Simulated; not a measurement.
# Fe2Na4F8Ga, PBE: a self-consistent calculation at fixed positions

Program: an electronic-structure code (development build), plane waves with its own PAW datasets. The cell is a crystal's, with a point defect. It was generated, and needn't be a real material.

## Input

Lengths are in Å, energies in eV and positions fractional. Keys for the starting density, mixing and convergence are left out.

```yaml
crystal:
  lattice:
    - [3.468255, -0.008002, 0.014023]
    - [-0.022824, 9.704309, -0.011369]
    - [-0.268088, -0.006063, 5.733675]
  atoms:
    - { symbol: Fe, position: [0.989418, 0.999259, 0.996685], spin: 4.0 }
    - { symbol: Fe, position: [0.00211, 0.501726, 0.492272], spin: 4.0 }
    - { symbol: Na, position: [0.509716, 0.180788, 0.434528] }
    - { symbol: Na, position: [0.496749, 0.678081, 0.061804] }
    - { symbol: Na, position: [0.50034, 0.818542, 0.570679] }
    - { symbol: Na, position: [0.519553, 0.32379, 0.918419] }
    - { symbol: F, position: [0.58949, 0.454124, 0.274039] }
    - { symbol: F, position: [0.437928, 0.950273, 0.24089] }
    - { symbol: F, position: [0.449382, 0.546993, 0.734132] }
    - { symbol: F, position: [0.559481, 0.055162, 0.760718] }
    - { symbol: F, position: [0.007591, 0.195472, 0.130455] }
    - { symbol: F, position: [0.988691, 0.69032, 0.373704] }
    - { symbol: F, position: [0.974433, 0.806513, 0.862363] }
    - { symbol: F, position: [0.99487, 0.312765, 0.629242] }
    - { symbol: Ga, position: [0.951813, 0.993293, 0.508749] }
kpoints:
  mp_grid: { grid: [5, 2, 3], shift: [0.0, 0.5, 0.5] }
magnetization:
  spin_polarized: true
scf:
  occupations: { method: fermi_dirac, width: 0.0132 }
hamiltonian:
  pseudopotentials: { kind: paw }
  xc: pbe
total_charge: -2
basis:
  ecutwfc: 420
```

## Result

- Free energy: -25145.5544 eV per cell, -1676.3703 eV per atom (its zero depends on the PAW datasets)
- Energy extrapolated to zero smearing: -25145.5514 eV per cell
- Valence electrons: 139
- k-points at the start of the run: 15
- Spin: collinear
- Total spin moment of the cell: about 5.5 μB

Electrons near each atom are the smooth valence density's integral over a sphere (radii in Å: Fe 1.40, Na 1.40, F 0.96, Ga 1.40). The spheres may overlap, only waves up to 11 Å⁻¹ are summed, and the values aren't ionic charges. The spin moments are the program's own, from other spheres that don't overlap.

| Atom | Electrons | Spin moment, μB |
|---|---|---|
| Fe 1 | 15.64 | 2.62 |
| Fe 2 | 15.85 | 2.75 |
| Na 3 | 8.58 | -0.02 |
| Na 4 | 8.35 | 0.00 |
| Na 5 | 8.65 | -0.03 |
| Na 6 | 8.35 | 0.00 |
| F 7 | 6.74 | 0.05 |
| F 8 | 6.73 | 0.02 |
| F 9 | 6.72 | 0.04 |
| F 10 | 6.76 | 0.02 |
| F 11 | 6.73 | 0.00 |
| F 12 | 6.75 | 0.02 |
| F 13 | 6.74 | 0.00 |
| F 14 | 6.75 | 0.02 |
| Ga 15 | 12.25 | -0.11 |

Long-wave Fourier components of the smooth valence density, as its integral over the cell times exp(-iG·r), in electrons:

| h k l | d, Å | Re | Im |
|---|---|---|---|
| 0 1 0 | 9.704 | 11.4 | 0.66 |
| 0 0 1 | 5.735 | -13.0 | 1.68 |
| 0 1 -1 | 4.942 | 12.9 | -1.47 |
| 0 1 1 | 4.932 | 13.3 | 0.78 |
| 0 2 0 | 4.852 | 21.0 | 0.70 |
| 0 2 -1 | 3.708 | -2.76 | -0.24 |
| 0 2 1 | 3.700 | -17.6 | -1.55 |
| 1 0 0 | 3.465 | 8.28 | 7.20 |
| 1 -1 0 | 3.268 | 6.50 | 1.96 |
| 1 1 0 | 3.258 | 11.5 | 2.69 |
| 0 3 0 | 3.235 | 8.94 | 1.08 |
| 1 0 -1 | 3.023 | -7.89 | -0.66 |
| 1 0 1 | 2.911 | -8.94 | -2.98 |
| 1 -1 -1 | 2.889 | 34.9 | -3.03 |

This state isn't known to be the ground state.
